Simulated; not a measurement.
# VRh2Sn, RPBE with spin-orbit coupling: a self-consistent calculation at fixed positions

Program: an electronic-structure code (development build), plane waves with its own PAW datasets. The cell is strained, with displaced atoms. It was generated, and needn't be a real material.

## Input

Lengths are in Å, energies in eV and positions fractional. Keys for the starting density, mixing and convergence are left out.

```yaml
crystal:
  lattice:
    - [0.052621, 3.115906, 3.114032]
    - [3.134748, -0.009413, 3.176065]
    - [3.072112, 3.115303, 0.053224]
  atoms:
    - { symbol: V, position: [0.506069, 0.503682, 0.472463] }
    - { symbol: Rh, position: [0.237752, 0.25131, 0.245221] }
    - { symbol: Rh, position: [0.757711, 0.730981, 0.755809] }
    - { symbol: Sn, position: [0.990511, 0.979581, 0.992884] }
kpoints:
  mp_grid: { grid: [5, 5, 5], shift: [0.5, 0.5, 0.5] }
magnetization:
  noncollinear: true
  spin_orbit: true
scf:
  occupations: { method: fermi_dirac }
hamiltonian:
  pseudopotentials: { kind: paw_fr }
  xc: rpbe
basis:
  ecutwfc: 420
```

## Result

- Free energy: -21777.1033 eV per cell, -5444.2758 eV per atom (its zero depends on the PAW datasets)
- Energy extrapolated to zero smearing: -21776.9889 eV per cell
- Valence electrons: 61
- k-points at the start of the run: 63
- Spin: spinor wavefunctions, with every site's spin moment under 0.01 μB

Electrons near each atom are the smooth valence density's integral over a sphere (radii in Å: V 1.40, Rh 1.40, Sn 1.40). The spheres may overlap, only waves up to 11 Å⁻¹ are summed, and the values aren't ionic charges.

| Atom | Electrons |
|---|---|
| V 1 | 12.24 |
| Rh 2 | 16.48 |
| Rh 3 | 16.49 |
| Sn 4 | 12.61 |

Long-wave Fourier components of the smooth valence density, as its integral over the cell times exp(-iG·r), in electrons:

| h k l | d, Å | Re | Im |
|---|---|---|---|
| 0 1 0 | 3.637 | -1.63 | 1.34 |
| 1 1 1 | 3.622 | -0.97 | 1.07 |
| 1 0 0 | 3.541 | 1.52 | 0.93 |
| 0 0 1 | 3.540 | 0.94 | -1.19 |
| 1 0 1 | 3.120 | -5.23 | 1.81 |
| 1 1 0 | 3.117 | -5.33 | -0.51 |
| 0 1 1 | 3.075 | -5.35 | 1.57 |
| 1 2 1 | 2.231 | 27.5 | 4.58 |
| 0 1 -1 | 2.208 | 27.4 | 0.16 |
| 2 1 1 | 2.202 | 27.1 | 3.39 |
| 1 -1 0 | 2.194 | 27.3 | -1.12 |
| 1 1 2 | 2.187 | 26.8 | 4.31 |
| 1 0 -1 | 2.150 | 26.5 | -0.94 |
| 1 2 0 | 1.899 | 0.08 | 2.07 |

A later search on this cell and these settings reached a state 38 meV per atom lower, so the state above isn't the ground state.
